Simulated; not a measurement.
# B4YLi, PBE: a self-consistent calculation at fixed positions

Program: an electronic-structure code (development build), plane waves with its own PAW datasets. The cell is a known structure type with other elements put in, then strained and with its atoms displaced. It was generated, and needn't be a real material.

## Input

Lengths are in Å, energies in eV and positions fractional. Keys for the starting density, mixing and convergence are left out.

```yaml
crystal:
  lattice:
    - [3.49944, -0.038256, -0.004174]
    - [-1.782851, 3.091295, -0.021513]
    - [-0.006645, -0.04338, 5.642996]
  atoms:
    - { symbol: B, position: [0.663824, 0.315705, 0.239986] }
    - { symbol: B, position: [0.652595, 0.337851, 0.773284] }
    - { symbol: B, position: [0.35362, 0.670237, 0.311647] }
    - { symbol: B, position: [0.340578, 0.688325, 0.7028] }
    - { symbol: "Y", position: [0.979874, 0.006122, 0.998317] }
    - { symbol: Li, position: [0.986875, 0.98801, 0.478603] }
kpoints:
  mp_grid: { grid: [6, 6, 3], shift: [0.5, 0.0, 0.0] }
magnetization:
  spin_polarized: false
scf:
  occupations: { method: fermi_dirac }
  lower_state_search: "off"
hamiltonian:
  pseudopotentials: { kind: paw }
  xc: pbe
basis:
  ecutwfc: 420
```

## Result

- Free energy: -4676.3111 eV per cell, -779.3852 eV per atom (its zero depends on the PAW datasets)
- Energy extrapolated to zero smearing: -4676.3048 eV per cell
- Valence electrons: 26
- k-points at the start of the run: 54
- Spin: not polarised

Electrons near each atom are the smooth valence density's integral over a sphere (radii in Å: B 1.15, Y 1.40, Li 1.40). The spheres may overlap, only waves up to 11 Å⁻¹ are summed, and the values aren't ionic charges.

| Atom | Electrons |
|---|---|
| B 1 | 2.74 |
| B 2 | 2.76 |
| B 3 | 2.71 |
| B 4 | 2.69 |
| Y 5 | 9.48 |
| Li 6 | 3.45 |

Long-wave Fourier components of the smooth valence density, as its integral over the cell times exp(-iG·r), in electrons:

| h k l | d, Å | Re | Im |
|---|---|---|---|
| 0 0 1 | 5.643 | 5.10 | -0.20 |
| 0 1 0 | 3.071 | 4.85 | 0.00 |
| 1 -1 0 | 3.069 | 4.54 | 0.93 |
| 1 0 0 | 3.012 | 4.13 | 0.91 |
| 0 0 2 | 2.821 | 2.45 | 1.00 |
| 0 1 -1 | 2.715 | 3.28 | -1.07 |
| 1 -1 1 | 2.702 | 3.26 | -0.39 |
| 1 -1 -1 | 2.690 | 2.85 | -0.02 |
| 0 1 1 | 2.680 | 2.89 | -1.51 |
| 1 0 -1 | 2.668 | 2.93 | 1.50 |
| 1 0 1 | 2.647 | 3.17 | 1.08 |
| 0 1 -2 | 2.094 | 5.48 | -0.18 |
| 1 -1 2 | 2.083 | 5.44 | 1.14 |
| 1 -1 -2 | 2.071 | 5.42 | 0.18 |

This state isn't known to be the ground state.
